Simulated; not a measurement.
# ClBi2O4Yb, a composed functional: a self-consistent calculation at fixed positions

Program: an electronic-structure code (development build), plane waves with its own PAW datasets. The cell is a slab in vacuum. It was generated, and needn't be a real material.

## Input

Lengths are in Å, energies in eV and positions fractional. Keys for the starting density, mixing and convergence are left out.

```yaml
crystal:
  lattice:
    - [3.927213, 0.0, 0.0]
    - [-0.040306, -9.903912, 0.0]
    - [0.0, 0.0, 15.474373]
  atoms:
    - { symbol: Cl, position: [0.034897, 0.65206, 0.218491] }
    - { symbol: Bi, position: [0.522137, 0.739644, 0.057152] }
    - { symbol: Bi, position: [0.511103, 0.390265, 0.146615] }
    - { symbol: O, position: [0.521177, 0.947575, 0.1346] }
    - { symbol: O, position: [0.979729, 0.836305, 0.017554] }
    - { symbol: O, position: [0.50866, 0.202943, 0.065441] }
    - { symbol: O, position: [0.042903, 0.281605, 0.164525] }
    - { symbol: Yb, position: [0.963521, 0.062218, 0.105696] }
kpoints:
  mp_grid: { grid: [5, 2, 1], shift: [0.5, 0.0, 0.0] }
magnetization:
  spin_polarized: false
scf:
  occupations: { method: fermi_dirac }
  lower_state_search: "off"
hamiltonian:
  pseudopotentials: { kind: paw }
  xc: { exchange: rpbe, correlation: lyp }
basis:
  ecutwfc: 420
```

## Result

- Free energy: -41955.0489 eV per cell, -5244.3811 eV per atom (its zero depends on the PAW datasets)
- Energy extrapolated to zero smearing: -41954.9113 eV per cell
- Valence electrons: 85
- k-points at the start of the run: 6
- Spin: not polarised

Electrons near each atom are the smooth valence density's integral over a sphere (radii in Å: Cl 1.28, Bi 1.40, O 0.95, Yb 1.40). The spheres may overlap, only waves up to 11 Å⁻¹ are summed, and the values aren't ionic charges.

| Atom | Electrons |
|---|---|
| Cl 1 | 6.12 |
| Bi 2 | 12.59 |
| Bi 3 | 12.65 |
| O 4 | 5.58 |
| O 5 | 5.57 |
| O 6 | 5.53 |
| O 7 | 5.59 |
| Yb 8 | 21.91 |

Long-wave Fourier components of the smooth valence density, as its integral over the cell times exp(-iG·r), in electrons:

| h k l | d, Å | Re | Im |
|---|---|---|---|
| 0 0 1 | 15.474 | 60.5 | -50.5 |
| 0 1 0 | 9.904 | 15.0 | -2.69 |
| 0 1 1 | 8.342 | 9.03 | -4.95 |
| 0 1 -1 | 8.342 | 23.5 | 4.44 |
| 0 0 2 | 7.737 | 11.9 | -61.7 |
| 0 1 2 | 6.097 | 2.38 | -6.12 |
| 0 1 -2 | 6.097 | 25.3 | 22.4 |
| 0 0 3 | 5.158 | -19.8 | -38.7 |
| 0 2 0 | 4.952 | -4.61 | -2.45 |
| 0 2 1 | 4.716 | -6.64 | -3.06 |
| 0 2 -1 | 4.716 | -2.78 | 0.09 |
| 0 1 3 | 4.575 | -4.41 | -2.10 |
| 0 1 -3 | 4.575 | 7.88 | 39.3 |
| 0 2 2 | 4.171 | -9.33 | -5.30 |

This state isn't known to be the ground state.
